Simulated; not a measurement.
# Er4Co4, PBE: a self-consistent calculation at fixed positions

Program: an electronic-structure code (development build), plane waves with its own PAW datasets. The cell is disordered. It was generated, and needn't be a real material.

## Input

Lengths are in Å, energies in eV and positions fractional. Keys for the starting density, mixing and convergence are left out.

```yaml
crystal:
  lattice:
    - [4.688293, 0.180575, 0.538255]
    - [-0.185913, 5.738772, -1.299254]
    - [-0.584929, -0.573949, 6.245477]
  atoms:
    - { symbol: Er, position: [0.769917, 0.984903, 0.456035] }
    - { symbol: Er, position: [0.448538, 0.021831, 0.886583] }
    - { symbol: Er, position: [0.107136, 0.538632, 0.641912] }
    - { symbol: Er, position: [0.607948, 0.449274, 0.319631] }
    - { symbol: Co, position: [0.105625, 0.213906, 0.234753] }
    - { symbol: Co, position: [0.519729, 0.585858, 0.950047] }
    - { symbol: Co, position: [0.912996, 0.321041, 0.936277] }
    - { symbol: Co, position: [0.920572, 0.845279, 0.020238] }
kpoints:
  mp_grid: { grid: [4, 3, 3], shift: [0.5, 0.5, 0.0] }
magnetization:
  spin_polarized: false
scf:
  occupations: { method: gaussian, width: 0.0302 }
  lower_state_search: "off"
hamiltonian:
  pseudopotentials: { kind: paw }
  xc: pbe
basis:
  ecutwfc: 420
```

## Result

- Free energy: -68844.0911 eV per cell, -8605.5114 eV per atom (its zero depends on the PAW datasets)
- Energy extrapolated to zero smearing: -68844.0606 eV per cell
- Valence electrons: 156
- k-points at the start of the run: 18
- Spin: not polarised

Electrons near each atom are the smooth valence density's integral over a sphere (radii in Å: Er 1.40, Co 1.39). The spheres may overlap, only waves up to 11 Å⁻¹ are summed, and the values aren't ionic charges.

| Atom | Electrons |
|---|---|
| Er 1 | 20.10 |
| Er 2 | 20.21 |
| Er 3 | 20.25 |
| Er 4 | 20.28 |
| Co 5 | 16.82 |
| Co 6 | 16.53 |
| Co 7 | 16.59 |
| Co 8 | 16.63 |

Long-wave Fourier components of the smooth valence density, as its integral over the cell times exp(-iG·r), in electrons:

| h k l | d, Å | Re | Im |
|---|---|---|---|
| 0 0 1 | 5.999 | 22.1 | -1.75 |
| 0 1 0 | 5.606 | -6.55 | -10.6 |
| 0 1 -1 | 4.909 | 21.9 | 4.10 |
| 1 0 0 | 4.721 | 7.98 | 19.9 |
| 1 0 1 | 3.732 | 8.57 | -4.73 |
| 1 0 -1 | 3.689 | -19.4 | -2.16 |
| 1 -1 0 | 3.638 | 7.03 | 17.3 |
| 0 1 1 | 3.587 | -10.6 | -0.31 |
| 1 1 0 | 3.586 | -2.35 | -0.60 |
| 1 -1 1 | 3.442 | 0.27 | -53.6 |
| 1 1 -1 | 3.365 | 10.9 | -9.03 |
| 0 1 -2 | 3.061 | 5.11 | 9.97 |
| 0 0 2 | 2.999 | 20.7 | 29.9 |
| 0 2 -1 | 2.901 | -34.8 | -10.5 |

This state isn't known to be the ground state.
